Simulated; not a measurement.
# Cd2Li7, PBE with spin-orbit coupling: a self-consistent calculation at fixed positions

Program: an electronic-structure code (development build), plane waves with its own PAW datasets. The cell is a known structure type with other elements put in, then strained and with its atoms displaced. It was generated, and needn't be a real material.

## Input

Lengths are in Å, energies in eV and positions fractional. Keys for the starting density, mixing and convergence are left out.

```yaml
crystal:
  lattice:
    - [4.75003, -0.015919, -0.002655]
    - [-2.388801, 4.136943, -0.026583]
    - [-0.0048, -0.058264, 8.546774]
  atoms:
    - { symbol: Cd, position: [0.337033, 0.68629, 0.268105] }
    - { symbol: Cd, position: [0.640988, 0.328457, 0.74105] }
    - { symbol: Li, position: [0.353835, 0.686635, 0.942561] }
    - { symbol: Li, position: [0.563666, 0.23948, 0.086181] }
    - { symbol: Li, position: [0.27454, 0.686538, 0.547476] }
    - { symbol: Li, position: [0.637332, 0.323825, 0.408017] }
    - { symbol: Li, position: [0.033471, 0.042987, 0.337024] }
    - { symbol: Li, position: [0.006365, 0.01335, 0.626643] }
    - { symbol: Li, position: [0.921937, 0.973292, 0.991951] }
kpoints:
  mp_grid: { grid: [5, 4, 2], shift: [0.5, 0.5, 0.0] }
magnetization:
  noncollinear: true
  spin_orbit: true
scf:
  occupations: { method: fermi_dirac }
hamiltonian:
  pseudopotentials: { kind: paw_fr }
  xc: pbe
basis:
  ecutwfc: 420
```

## Result

- Free energy: -17947.6038 eV per cell, -1994.1782 eV per atom (its zero depends on the PAW datasets)
- Energy extrapolated to zero smearing: -17947.5316 eV per cell
- Valence electrons: 61
- k-points at the start of the run: 20
- Spin: spinor wavefunctions, with every site's spin moment under 0.01 μB

Electrons near each atom are the smooth valence density's integral over a sphere (radii in Å: Cd 1.40, Li 1.40). The spheres may overlap, only waves up to 11 Å⁻¹ are summed, and the values aren't ionic charges.

| Atom | Electrons |
|---|---|
| Cd 1 | 18.79 |
| Cd 2 | 18.69 |
| Li 3 | 2.59 |
| Li 4 | 2.63 |
| Li 5 | 2.74 |
| Li 6 | 2.67 |
| Li 7 | 2.70 |
| Li 8 | 2.60 |
| Li 9 | 2.52 |

Long-wave Fourier components of the smooth valence density, as its integral over the cell times exp(-iG·r), in electrons:

| h k l | d, Å | Re | Im |
|---|---|---|---|
| 0 0 1 | 8.546 | -3.86 | -1.32 |
| 0 0 2 | 4.273 | -25.3 | 2.14 |
| 1 -1 0 | 4.129 | -13.8 | -1.82 |
| 0 1 0 | 4.129 | -9.90 | 0.12 |
| 1 0 0 | 4.105 | -17.3 | -2.19 |
| 0 1 -1 | 3.737 | -22.2 | 1.19 |
| 1 -1 1 | 3.727 | 24.8 | 3.44 |
| 1 0 -1 | 3.712 | 22.0 | 2.62 |
| 1 -1 -1 | 3.710 | -22.0 | -2.28 |
| 0 1 1 | 3.698 | 25.2 | -1.86 |
| 1 0 1 | 3.689 | -23.2 | 1.14 |
| 0 1 -2 | 2.990 | 15.0 | 2.83 |
| 1 -1 2 | 2.978 | 6.54 | 1.87 |
| 1 0 -2 | 2.972 | 10.2 | 1.02 |

This state isn't known to be the ground state.
